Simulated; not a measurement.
# As2Gd, PBE: a self-consistent calculation at fixed positions

Program: an electronic-structure code (development build), plane waves with its own PAW datasets. The cell is a known structure type with other elements put in, then strained and with its atoms displaced. It was generated, and needn't be a real material.

## Input

Lengths are in Å, energies in eV and positions fractional. Keys for the starting density, mixing and convergence are left out.

```yaml
crystal:
  lattice:
    - [0.132319, 3.790452, 0.033865]
    - [3.885362, 0.132319, -0.002668]
    - [2.012084, 1.920217, -4.614808]
  atoms:
    - { symbol: As, position: [0.235362, 0.232467, 0.440161] }
    - { symbol: As, position: [0.702237, 0.73709, 0.629291] }
    - { symbol: Gd, position: [0.977207, 0.01076, 0.952743] }
kpoints:
  mp_grid: { grid: [5, 5, 4], shift: [0.5, 0.0, 0.5] }
magnetization:
  spin_polarized: false
scf:
  occupations: { method: fermi_dirac }
  lower_state_search: "off"
hamiltonian:
  pseudopotentials: { kind: paw }
  xc: pbe
basis:
  ecutwfc: 420
```

## Result

- Free energy: -19038.3902 eV per cell, -6346.1301 eV per atom (its zero depends on the PAW datasets)
- Energy extrapolated to zero smearing: -19037.9985 eV per cell
- Valence electrons: 48
- k-points at the start of the run: 50
- Spin: not polarised

Electrons near each atom are the smooth valence density's integral over a sphere (radii in Å: As 1.40, Gd 1.40). The spheres may overlap, only waves up to 11 Å⁻¹ are summed, and the values aren't ionic charges.

| Atom | Electrons |
|---|---|
| As 1 | 14.23 |
| As 2 | 14.12 |
| Gd 3 | 16.08 |

Long-wave Fourier components of the smooth valence density, as the integral over the cell of the density times exp(-iG·r), in electrons:

| h k l | d, Å | Re | Im |
|---|---|---|---|
| 0 0 1 | 4.630 | -6.89 | 8.63 |
| 0 1 1 | 3.580 | -0.92 | 4.35 |
| 0 1 0 | 3.574 | 12.4 | -0.80 |
| 1 0 0 | 3.524 | 9.57 | 1.25 |
| 1 0 1 | 3.481 | 0.32 | 5.33 |
| 1 1 1 | 2.807 | 26.2 | 4.88 |
| 1 -1 0 | 2.619 | 27.3 | 3.78 |
| 0 1 2 | 2.418 | 22.0 | -1.01 |
| 1 0 -1 | 2.413 | 18.3 | 3.05 |
| 1 1 0 | 2.413 | -7.77 | -4.26 |
| 0 1 -1 | 2.412 | 16.8 | -0.19 |
| 1 1 2 | 2.388 | -0.97 | 6.33 |
| 1 0 2 | 2.371 | 20.3 | 2.05 |
| 0 0 2 | 2.315 | 12.1 | 1.90 |

This state isn't known to be the ground state. Spin polarisation was switched off, and a magnetic state may lie much lower.
